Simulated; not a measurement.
# Ca2H2I2, a composed functional: a self-consistent calculation at fixed positions

Program: an electronic-structure code (development build), plane waves with its own PAW datasets. The cell is disordered. It was generated, and needn't be a real material.

## Input

Lengths are in Å, energies in eV and positions fractional. Keys for the starting density, mixing and convergence are left out.

```yaml
crystal:
  lattice:
    - [5.637947, 0.214194, -0.407451]
    - [0.404191, 4.477493, -0.45012]
    - [0.181483, 0.340475, 6.161382]
  atoms:
    - { symbol: Ca, position: [0.385749, 0.341752, 0.611154] }
    - { symbol: Ca, position: [0.404476, 0.812316, 0.153189] }
    - { symbol: H, position: [0.22456, 0.332806, 0.003233] }
    - { symbol: H, position: [0.932569, 0.200182, 0.681824] }
    - { symbol: I, position: [0.905333, 0.686022, 0.868284] }
    - { symbol: I, position: [0.86105, 0.262619, 0.292501] }
kpoints:
  mp_grid: { grid: [3, 4, 3], shift: [0.5, 0.0, 0.0] }
magnetization:
  spin_polarized: false
scf:
  occupations: { method: cold, width: 0.0169 }
  lower_state_search: "off"
hamiltonian:
  pseudopotentials: { kind: paw }
  xc:
    exchange: { pbe: { weight: 1.0, kappa: 1.256, mu: 0.2768 } }
    correlation: lda
basis:
  ecutwfc: 420
```

## Result

- Free energy: -19018.2535 eV per cell, -3169.7089 eV per atom (its zero depends on the PAW datasets)
- Energy extrapolated to zero smearing: -19018.2535 eV per cell
- Valence electrons: 56
- k-points at the start of the run: 19
- Spin: not polarised

Electrons near each atom are the smooth valence density's integral over a sphere (radii in Å: Ca 1.40, H 0.66, I 1.40). The spheres may overlap, only waves up to 11 Å⁻¹ are summed, and the values aren't ionic charges.

| Atom | Electrons |
|---|---|
| Ca 1 | 8.34 |
| Ca 2 | 8.35 |
| H 3 | 0.65 |
| H 4 | 0.58 |
| I 5 | 15.14 |
| I 6 | 15.16 |

Long-wave Fourier components of the smooth valence density, as its integral over the cell times exp(-iG·r), in electrons:

| h k l | d, Å | Re | Im |
|---|---|---|---|
| 0 0 1 | 6.164 | 5.04 | -3.99 |
| 1 0 0 | 5.602 | 9.61 | 8.78 |
| 0 1 0 | 4.474 | -7.48 | -2.00 |
| 1 0 -1 | 4.221 | 1.99 | 0.44 |
| 1 0 1 | 4.075 | 9.01 | 4.35 |
| 1 1 0 | 3.746 | -1.38 | -2.16 |
| 0 1 -1 | 3.687 | 11.0 | 24.0 |
| 0 1 1 | 3.559 | -9.55 | 10.7 |
| 1 -1 0 | 3.290 | -5.42 | -1.50 |
| 1 1 -1 | 3.282 | 11.9 | 14.2 |
| 1 1 1 | 3.127 | -26.8 | -15.9 |
| 0 0 2 | 3.082 | -10.3 | 4.00 |
| 1 -1 1 | 2.911 | 13.0 | 11.2 |
| 1 -1 -1 | 2.895 | -17.7 | -21.2 |

This state isn't known to be the ground state.
